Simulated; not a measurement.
# WBr6Bi2, r2SCAN: a self-consistent calculation at fixed positions

Program: an electronic-structure code (development build), plane waves with its own PAW datasets. The cell is a known structure type with other elements put in, at an estimated volume. It was generated, and needn't be a real material.

## Input

Lengths are in Å, energies in eV and positions fractional. Keys for the starting density, mixing and convergence are left out.

```yaml
crystal:
  lattice:
    - [0.0, 5.292879, 5.292879]
    - [5.292879, 0.0, 5.292879]
    - [5.292879, 5.292879, 0.0]
  atoms:
    - { symbol: W, position: [0.0, 0.0, 0.0] }
    - { symbol: Br, position: [0.76322, 0.23678, 0.23678] }
    - { symbol: Br, position: [0.23678, 0.76322, 0.23678] }
    - { symbol: Br, position: [0.23678, 0.76322, 0.76322] }
    - { symbol: Br, position: [0.76322, 0.23678, 0.76322] }
    - { symbol: Br, position: [0.23678, 0.23678, 0.76322] }
    - { symbol: Br, position: [0.76322, 0.76322, 0.23678] }
    - { symbol: Bi, position: [0.25, 0.25, 0.25] }
    - { symbol: Bi, position: [0.75, 0.75, 0.75] }
kpoints:
  mp_grid: { grid: [3, 3, 3], shift: [0.0, 0.0, 0.0] }
magnetization:
  spin_polarized: true
  magnetic_field: -41.39
scf:
  occupations: { method: fermi_dirac }
hamiltonian:
  pseudopotentials: { kind: paw }
  xc: r2scan
basis:
  ecutwfc: 500
```

## Result

- Free energy: -51978.3523 eV per cell, -5775.3725 eV per atom (its zero depends on the PAW datasets)
- Energy extrapolated to zero smearing: -51978.2639 eV per cell
- Valence electrons: 86
- k-points at the start of the run: 4
- Spin: collinear
- Total spin moment of the cell: about -6.0 μB

Electrons near each atom are the smooth valence density's integral over a sphere (radii in Å: W 1.40, Br 1.40, Bi 1.40). The spheres may overlap, only waves up to 11 Å⁻¹ are summed, and the values aren't ionic charges. The spin moments are the program's own, from other spheres that don't overlap.

| Atom | Electrons | Spin moment, μB |
|---|---|---|
| W 1 | 12.36 | -1.43 |
| Br 2 | 6.11 | -0.02 |
| Br 3 | 6.11 | -0.02 |
| Br 4 | 6.11 | -0.02 |
| Br 5 | 6.11 | -0.02 |
| Br 6 | 6.11 | -0.02 |
| Br 7 | 6.11 | -0.02 |
| Bi 8 | 12.53 | -1.35 |
| Bi 9 | 12.53 | -1.35 |

Long-wave Fourier components of the smooth valence density, as its integral over the cell times exp(-iG·r), in electrons:

| h k l | d, Å | Re | Im |
|---|---|---|---|
| 0 0 1 | 6.112 | 14.4 | 0.00 |
| 0 1 0 | 6.112 | 14.4 | 0.00 |
| 1 0 0 | 6.112 | 14.4 | 0.00 |
| 1 1 1 | 6.112 | 14.4 | 0.00 |
| 0 1 1 | 5.293 | -1.72 | 0.00 |
| 1 0 1 | 5.293 | -1.72 | 0.00 |
| 1 1 0 | 5.293 | -1.72 | 0.00 |
| 0 1 -1 | 3.743 | 20.2 | 0.00 |
| 1 0 -1 | 3.743 | 20.2 | 0.00 |
| 1 1 2 | 3.743 | 20.2 | 0.00 |
| 1 2 1 | 3.743 | 20.2 | 0.00 |
| 1 -1 0 | 3.743 | 20.2 | 0.00 |
| 2 1 1 | 3.743 | 20.2 | 0.00 |
| 1 1 -1 | 3.192 | 7.22 | 0.00 |

This state isn't known to be the ground state.
